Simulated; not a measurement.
# Sm4Se8Ga, PBE: a self-consistent calculation at fixed positions

Program: an electronic-structure code (development build), plane waves with its own PAW datasets. The cell is a known structure type with other elements put in, then strained and with its atoms displaced. It was generated, and needn't be a real material.

## Input

Lengths are in Å, energies in eV and positions fractional. Keys for the starting density, mixing and convergence are left out.

```yaml
crystal:
  lattice:
    - [0.117777, 5.606321, 5.511619]
    - [5.414442, 0.108737, 5.520659]
    - [5.428142, 5.629062, 0.095037]
  atoms:
    - { symbol: Sm, position: [0.393541, 0.39466, 0.407577] }
    - { symbol: Sm, position: [0.790718, 0.403354, 0.414122] }
    - { symbol: Sm, position: [0.390723, 0.401303, 0.81596] }
    - { symbol: Sm, position: [0.403584, 0.809085, 0.39659] }
    - { symbol: Se, position: [0.63365, 0.635781, 0.6381] }
    - { symbol: Se, position: [0.098053, 0.628505, 0.642636] }
    - { symbol: Se, position: [0.639088, 0.630874, 0.091332] }
    - { symbol: Se, position: [0.631005, 0.091339, 0.63745] }
    - { symbol: Se, position: [0.133896, 0.139422, 0.135208] }
    - { symbol: Se, position: [0.60929, 0.118137, 0.133841] }
    - { symbol: Se, position: [0.123937, 0.146393, 0.589073] }
    - { symbol: Se, position: [0.143158, 0.594603, 0.134926] }
    - { symbol: Ga, position: [0.996106, 0.006778, 0.997163] }
kpoints:
  mp_grid: { grid: [3, 3, 3], shift: [0.5, 0.5, 0.0] }
magnetization:
  spin_polarized: false
scf:
  occupations: { method: fermi_dirac }
  lower_state_search: "off"
hamiltonian:
  pseudopotentials: { kind: paw }
  xc: pbe
basis:
  ecutwfc: 420
```

## Result

- Free energy: -80508.8186 eV per cell, -6192.9860 eV per atom (its zero depends on the PAW datasets)
- Energy extrapolated to zero smearing: -80507.5968 eV per cell
- Valence electrons: 205
- k-points at the start of the run: 14
- Spin: not polarised

Electrons near each atom are the smooth valence density's integral over a sphere (radii in Å: Sm 1.40, Se 1.40, Ga 1.40). The spheres may overlap, only waves up to 11 Å⁻¹ are summed, and the values aren't ionic charges.

| Atom | Electrons |
|---|---|
| Sm 1 | 13.96 |
| Sm 2 | 14.02 |
| Sm 3 | 13.99 |
| Sm 4 | 13.95 |
| Se 5 | 15.23 |
| Se 6 | 15.22 |
| Se 7 | 15.14 |
| Se 8 | 15.17 |
| Se 9 | 15.02 |
| Se 10 | 15.07 |
| Se 11 | 15.06 |
| Se 12 | 15.04 |
| Ga 13 | 11.86 |

Long-wave Fourier components of the smooth valence density, as its integral over the cell times exp(-iG·r), in electrons:

| h k l | d, Å | Re | Im |
|---|---|---|---|
| 1 1 1 | 6.432 | -15.4 | 12.6 |
| 0 0 1 | 6.285 | -15.7 | -9.17 |
| 0 1 0 | 6.266 | -16.7 | -11.8 |
| 1 0 0 | 6.248 | -16.3 | -10.1 |
| 1 0 1 | 5.562 | 12.5 | 0.18 |
| 1 1 0 | 5.467 | 10.3 | 0.07 |
| 0 1 1 | 5.361 | 13.2 | -1.37 |
| 2 1 1 | 3.929 | 15.1 | 1.23 |
| 1 1 2 | 3.906 | 15.6 | -1.83 |
| 0 1 -1 | 3.869 | 15.1 | 3.85 |
| 1 2 1 | 3.865 | 14.9 | 1.38 |
| 1 -1 0 | 3.814 | 15.4 | 5.98 |
| 1 0 -1 | 3.792 | 15.6 | -0.74 |
| 2 1 2 | 3.380 | 16.1 | 10.4 |

This state isn't known to be the ground state.
